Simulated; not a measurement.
# Ga3PSn7, a composed functional: a self-consistent calculation at fixed positions

Program: an electronic-structure code (development build), plane waves with its own PAW datasets. The cell is a known structure type with other elements put in, at an estimated volume. It was generated, and needn't be a real material.

## Input

Lengths are in Å, energies in eV and positions fractional. Keys for the starting density, mixing and convergence are left out.

```yaml
crystal:
  lattice:
    - [4.996826, 2.884915, 2.841987]
    - [-4.996826, 2.884915, 2.841987]
    - [0.0, -5.769842, 2.841987]
  atoms:
    - { symbol: Ga, position: [0.54154, 0.15132, 0.54154] }
    - { symbol: Ga, position: [0.54154, 0.54154, 0.15132] }
    - { symbol: Ga, position: [0.15132, 0.54154, 0.54154] }
    - { symbol: P, position: [0.0, 0.0, 0.0] }
    - { symbol: Sn, position: [0.234, 0.234, 0.234] }
    - { symbol: Sn, position: [0.3898, 0.7683, 0.3898] }
    - { symbol: Sn, position: [0.3898, 0.3898, 0.7683] }
    - { symbol: Sn, position: [0.7683, 0.3898, 0.3898] }
    - { symbol: Sn, position: [0.8332, 0.1523, 0.8332] }
    - { symbol: Sn, position: [0.8332, 0.8332, 0.1523] }
    - { symbol: Sn, position: [0.1523, 0.8332, 0.8332] }
kpoints:
  mp_grid: { grid: [3, 3, 3], shift: [0.0, 0.0, 0.0] }
magnetization:
  spin_polarized: false
scf:
  occupations: { method: fermi_dirac }
  lower_state_search: "off"
hamiltonian:
  pseudopotentials: { kind: paw }
  xc: { exchange: r2scan, correlation: pbe }
basis:
  ecutwfc: 500
```

## Result

- Free energy: -54372.7734 eV per cell, -4942.9794 eV per atom (its zero depends on the PAW datasets)
- Energy extrapolated to zero smearing: -54372.7221 eV per cell
- Valence electrons: 142
- k-points at the start of the run: 6
- Spin: not polarised

Electrons near each atom are the smooth valence density's integral over a sphere (radii in Å: Ga 1.40, P 1.39, Sn 1.40). The spheres may overlap, only waves up to 11 Å⁻¹ are summed, and the values aren't ionic charges.

| Atom | Electrons |
|---|---|
| Ga 1 | 12.87 |
| Ga 2 | 12.87 |
| Ga 3 | 12.87 |
| P 4 | 7.94 |
| Sn 5 | 12.84 |
| Sn 6 | 12.56 |
| Sn 7 | 12.56 |
| Sn 8 | 12.56 |
| Sn 9 | 12.91 |
| Sn 10 | 12.91 |
| Sn 11 | 12.91 |

Long-wave Fourier components of the smooth valence density, as its integral over the cell times exp(-iG·r), in electrons:

| h k l | d, Å | Re | Im |
|---|---|---|---|
| 0 0 1 | 6.074 | -8.92 | -7.86 |
| 0 1 0 | 6.074 | -8.92 | -7.86 |
| 1 0 0 | 6.074 | -8.92 | -7.86 |
| 1 -1 0 | 4.997 | 5.31 | 0.00 |
| 0 1 -1 | 4.997 | 5.31 | 0.00 |
| 1 0 -1 | 4.997 | 5.31 | 0.00 |
| 1 -1 1 | 3.859 | 38.6 | -18.6 |
| 1 -1 -1 | 3.859 | 38.6 | 18.6 |
| 1 1 -1 | 3.859 | 38.6 | -18.6 |
| 0 1 1 | 3.824 | 21.9 | 15.6 |
| 1 1 0 | 3.824 | 21.9 | 15.6 |
| 1 0 1 | 3.824 | 21.9 | 15.6 |
| 0 1 -2 | 3.054 | -2.33 | -1.18 |
| 0 2 -1 | 3.054 | -2.33 | 1.18 |

This state isn't known to be the ground state.
